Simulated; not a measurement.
# Hg4Au2P4, a composed functional: a self-consistent calculation at fixed positions

Program: an electronic-structure code (development build), plane waves with its own PAW datasets. The cell is a known structure type with other elements put in, at an estimated volume, with no exact symmetry. It was generated, and needn't be a real material.

## Input

Lengths are in Å, energies in eV and positions fractional. Keys for the starting density, mixing and convergence are left out.

```yaml
crystal:
  lattice:
    - [5.95884151, 0.08225724, 0.01970527]
    - [2.89212398, -6.30930716, -0.19059963]
    - [-0.0172965, -0.16579006, -5.35031081]
  atoms:
    - { symbol: Hg, position: [0.790481, 0.401063, 0.772468] }
    - { symbol: Hg, position: [0.201178, 0.572403, 0.258631] }
    - { symbol: Hg, position: [0.411346, 0.167721, 0.749334] }
    - { symbol: Hg, position: [0.582666, 0.856191, 0.241306] }
    - { symbol: Au, position: [0.971329, 0.010646, 0.995125] }
    - { symbol: Au, position: [0.991399, 0.977767, 0.509344] }
    - { symbol: P, position: [0.281784, 0.782427, 0.751297] }
    - { symbol: P, position: [0.698065, 0.218024, 0.276213] }
    - { symbol: P, position: [0.06657, 0.195087, 0.259759] }
    - { symbol: P, position: [0.933465, 0.795665, 0.730003] }
kpoints:
  mp_grid: { grid: [4, 3, 4], shift: [0.5, 0.0, 0.5] }
magnetization:
  spin_polarized: false
scf:
  occupations: { method: fermi_dirac, width: 0.1207 }
  lower_state_search: "off"
hamiltonian:
  pseudopotentials: { kind: paw }
  xc: { exchange: r2scan, correlation: pbesol }
basis:
  ecutwfc: 500
```

## Result

- Free energy: -84756.5806 eV per cell, -8475.6581 eV per atom (its zero depends on the PAW datasets)
- Energy extrapolated to zero smearing: -84756.5080 eV per cell
- Valence electrons: 138
- k-points at the start of the run: 24
- Spin: not polarised

Electrons near each atom are the smooth valence density's integral over a sphere (radii in Å: Hg 1.40, Au 1.40, P 1.39). The spheres may overlap, only waves up to 11 Å⁻¹ are summed, and the values aren't ionic charges.

| Atom | Electrons |
|---|---|
| Hg 1 | 18.57 |
| Hg 2 | 18.54 |
| Hg 3 | 18.57 |
| Hg 4 | 18.58 |
| Au 5 | 18.72 |
| Au 6 | 19.47 |
| P 7 | 5.40 |
| P 8 | 5.18 |
| P 9 | 5.44 |
| P 10 | 6.93 |

Long-wave Fourier components of the smooth valence density, as its integral over the cell times exp(-iG·r), in electrons:

| h k l | d, Å | Re | Im |
|---|---|---|---|
| 0 1 0 | 6.339 | 26.8 | -2.72 |
| 1 0 0 | 5.449 | 16.9 | 3.32 |
| 0 0 1 | 5.342 | 1.15 | 1.36 |
| 1 1 0 | 5.336 | 15.2 | 7.93 |
| 0 1 1 | 4.217 | 29.4 | -2.94 |
| 0 1 -1 | 3.965 | -30.1 | -4.15 |
| 1 0 -1 | 3.877 | 9.44 | 3.41 |
| 1 1 1 | 3.817 | 12.3 | 0.49 |
| 1 0 1 | 3.756 | -11.0 | 5.42 |
| 1 1 -1 | 3.735 | -12.5 | -9.42 |
| 1 -1 0 | 3.492 | 2.38 | 2.71 |
| 1 2 0 | 3.403 | 0.03 | 1.51 |
| 0 2 0 | 3.170 | 19.5 | 5.12 |
| 1 -1 -1 | 2.999 | -45.6 | 0.73 |

This state isn't known to be the ground state.
